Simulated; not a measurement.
# TiGaCo2, a composed functional: a self-consistent calculation at fixed positions

Program: an electronic-structure code (development build), plane waves with its own PAW datasets. The cell is strained, with displaced atoms. It was generated, and needn't be a real material.

## Input

Lengths are in Å, energies in eV and positions fractional. Keys for the starting density, mixing and convergence are left out.

```yaml
crystal:
  lattice:
    - [-0.032841, 2.830387, 2.824729]
    - [2.828649, -0.014778, 2.806666]
    - [2.821203, 2.804878, -0.007332]
  atoms:
    - { symbol: Ti, position: [0.509695, 0.496579, 0.503436] }
    - { symbol: Ga, position: [0.986588, 0.002377, 0.997427] }
    - { symbol: Co, position: [0.23961, 0.259218, 0.233183] }
    - { symbol: Co, position: [0.770992, 0.764184, 0.719742] }
kpoints:
  mp_grid: { grid: [3, 3, 3], shift: [0, 0, 0] }
magnetization:
  spin_polarized: false
scf:
  occupations: { method: fermi_dirac }
hamiltonian:
  pseudopotentials: { kind: paw }
  xc: { preset: r2scan0, exx: 0.173 }
basis:
  ecutwfc: 500
```

## Result

The hybrid ran on the mesh above. Its free energy and density were then corrected to a 6×6×6 mesh, by adding the change that an r2SCAN run showed between the two meshes.

- Free energy: -16552.5727 eV per cell, -4138.1432 eV per atom (its zero depends on the PAW datasets)
- Valence electrons: 59
- k-points at the start of the run: 14
- Spin: not polarised

Electrons near each atom are the smooth valence density's integral over a sphere (radii in Å: Ti 1.40, Ga 1.40, Co 1.39). The spheres may overlap, only waves up to 11 Å⁻¹ are summed, and the values aren't ionic charges.

| Atom | Electrons |
|---|---|
| Ti 1 | 11.43 |
| Ga 2 | 12.73 |
| Co 3 | 17.26 |
| Co 4 | 17.26 |

Long-wave Fourier components of the smooth valence density, as the integral over the cell of the density times exp(-iG·r), in electrons:

| h k l | d, Å | Re | Im |
|---|---|---|---|
| 1 0 0 | 3.295 | 4.39 | 1.20 |
| 0 1 0 | 3.268 | 2.20 | -0.34 |
| 0 0 1 | 3.256 | 0.67 | 0.16 |
| 1 1 1 | 3.245 | -0.14 | 1.21 |
| 0 1 1 | 2.841 | -8.78 | -1.83 |
| 1 0 1 | 2.825 | -8.73 | -2.51 |
| 1 1 0 | 2.819 | -8.60 | 2.96 |
| 1 -1 0 | 2.018 | 30.9 | 1.07 |
| 1 0 -1 | 2.010 | 30.4 | -3.15 |
| 2 1 1 | 1.999 | 30.4 | 0.74 |
| 1 2 1 | 1.992 | 30.6 | -0.32 |
| 0 1 -1 | 1.992 | 30.2 | -4.21 |
| 1 1 2 | 1.989 | 30.2 | 3.89 |
| 1 -1 -1 | 1.723 | 0.26 | 0.96 |

This state isn't known to be the ground state. Spin polarisation was switched off, and a magnetic state may lie much lower.
